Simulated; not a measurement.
# F20Se10, PBE: a self-consistent calculation at fixed positions

Program: an electronic-structure code (development build), plane waves with its own PAW datasets. The cell is a slab in vacuum. It was generated, and needn't be a real material.

## Input

Lengths are in Å, energies in eV and positions fractional. Keys for the starting density, mixing and convergence are left out.

```yaml
crystal:
  lattice:
    - [4.729523, 0.0, 0.0]
    - [2.582623, 4.042296, 0.0]
    - [0.0, 0.0, 49.657658]
  atoms:
    - { symbol: F, position: [0.277887, 0.30134, 0.009431] }
    - { symbol: F, position: [0.638991, 0.632851, 0.084571] }
    - { symbol: F, position: [0.966796, 0.022689, 0.161608] }
    - { symbol: F, position: [0.352289, 0.347675, 0.234447] }
    - { symbol: F, position: [0.681121, 0.71573, 0.308866] }
    - { symbol: F, position: [0.080905, 0.062263, 0.387926] }
    - { symbol: F, position: [0.406451, 0.370736, 0.458021] }
    - { symbol: F, position: [0.726899, 0.742566, 0.536195] }
    - { symbol: F, position: [0.068977, 0.091784, 0.613057] }
    - { symbol: F, position: [0.407802, 0.424422, 0.683334] }
    - { symbol: F, position: [0.956752, 0.936719, 0.048646] }
    - { symbol: F, position: [0.358213, 0.301722, 0.120617] }
    - { symbol: F, position: [0.676591, 0.662492, 0.197623] }
    - { symbol: F, position: [0.990897, 0.036758, 0.275884] }
    - { symbol: F, position: [0.361928, 0.359583, 0.349572] }
    - { symbol: F, position: [0.710735, 0.688208, 0.423055] }
    - { symbol: F, position: [0.076638, 0.051995, 0.495954] }
    - { symbol: F, position: [0.420065, 0.383169, 0.571402] }
    - { symbol: F, position: [0.792496, 0.750309, 0.650287] }
    - { symbol: F, position: [0.098985, 0.117338, 0.723629] }
    - { symbol: Se, position: [0.315467, 0.292034, 0.064812] }
    - { symbol: Se, position: [0.6624, 0.653716, 0.141831] }
    - { symbol: Se, position: [0.983431, 0.033409, 0.215692] }
    - { symbol: Se, position: [0.383302, 0.344821, 0.292472] }
    - { symbol: Se, position: [0.731306, 0.699137, 0.369144] }
    - { symbol: Se, position: [0.039488, 0.065767, 0.442331] }
    - { symbol: Se, position: [0.418377, 0.382869, 0.51776] }
    - { symbol: Se, position: [0.753673, 0.747222, 0.59225] }
    - { symbol: Se, position: [0.084433, 0.098367, 0.664262] }
    - { symbol: Se, position: [0.454942, 0.430326, 0.739929] }
kpoints:
  mp_grid: { grid: [5, 5, 1], shift: [0.0, 0.5, 0.0] }
magnetization:
  spin_polarized: false
scf:
  occupations: { method: cold, width: 0.1603 }
  lower_state_search: "off"
hamiltonian:
  pseudopotentials: { kind: paw }
  xc: pbe
basis:
  ecutwfc: 420
```

## Result

- Free energy: -70798.0197 eV per cell, -2359.9340 eV per atom (its zero depends on the PAW datasets)
- Energy extrapolated to zero smearing: -70798.0060 eV per cell
- Valence electrons: 300
- k-points at the start of the run: 13
- Spin: not polarised

Electrons near each atom are the smooth valence density's integral over a sphere (radii in Å: F 0.96, Se 1.40). The spheres may overlap, only waves up to 11 Å⁻¹ are summed, and the values aren't ionic charges.

| Atom | Electrons |
|---|---|
| F 1 | 6.35 |
| F 2 | 6.45 |
| F 3 | 6.45 |
| F 4 | 6.45 |
| F 5 | 6.45 |
| F 6 | 6.46 |
| F 7 | 6.45 |
| F 8 | 6.45 |
| F 9 | 6.45 |
| F 10 | 6.44 |
| F 11 | 6.42 |
| F 12 | 6.45 |
| F 13 | 6.45 |
| F 14 | 6.45 |
| F 15 | 6.45 |
| F 16 | 6.46 |
| F 17 | 6.45 |
| F 18 | 6.45 |
| F 19 | 6.45 |
| F 20 | 6.45 |
| Se 21 | 13.93 |
| Se 22 | 14.04 |
| Se 23 | 14.04 |
| Se 24 | 14.03 |
| Se 25 | 14.04 |
| Se 26 | 14.02 |
| Se 27 | 14.05 |
| Se 28 | 14.07 |
| Se 29 | 14.03 |
| Se 30 | 14.23 |

Long-wave Fourier components of the smooth valence density, as its integral over the cell times exp(-iG·r), in electrons:

| h k l | d, Å | Re | Im |
|---|---|---|---|
| 0 0 1 | 49.658 | -68.5 | -58.1 |
| 0 0 2 | 24.829 | -7.84 | -62.5 |
| 0 0 3 | 16.553 | 16.7 | -25.5 |
| 0 0 4 | 12.414 | -1.27 | 2.37 |
| 0 0 5 | 9.931 | -13.5 | -8.59 |
| 0 0 6 | 8.276 | -9.86 | -17.1 |
| 0 0 7 | 7.094 | 1.79 | -12.1 |
| 0 0 8 | 6.207 | -2.69 | -4.41 |
| 0 0 9 | 5.518 | -10.5 | 10.6 |
| 0 0 10 | 4.966 | -14.4 | -1.61 |
| 0 0 11 | 4.514 | -6.58 | -13.5 |
| 1 1 0 | 4.177 | -1.26 | 5.01 |
| 1 1 1 | 4.162 | -8.39 | 16.6 |
| 1 1 -1 | 4.162 | -7.06 | -4.70 |

This state isn't known to be the ground state.
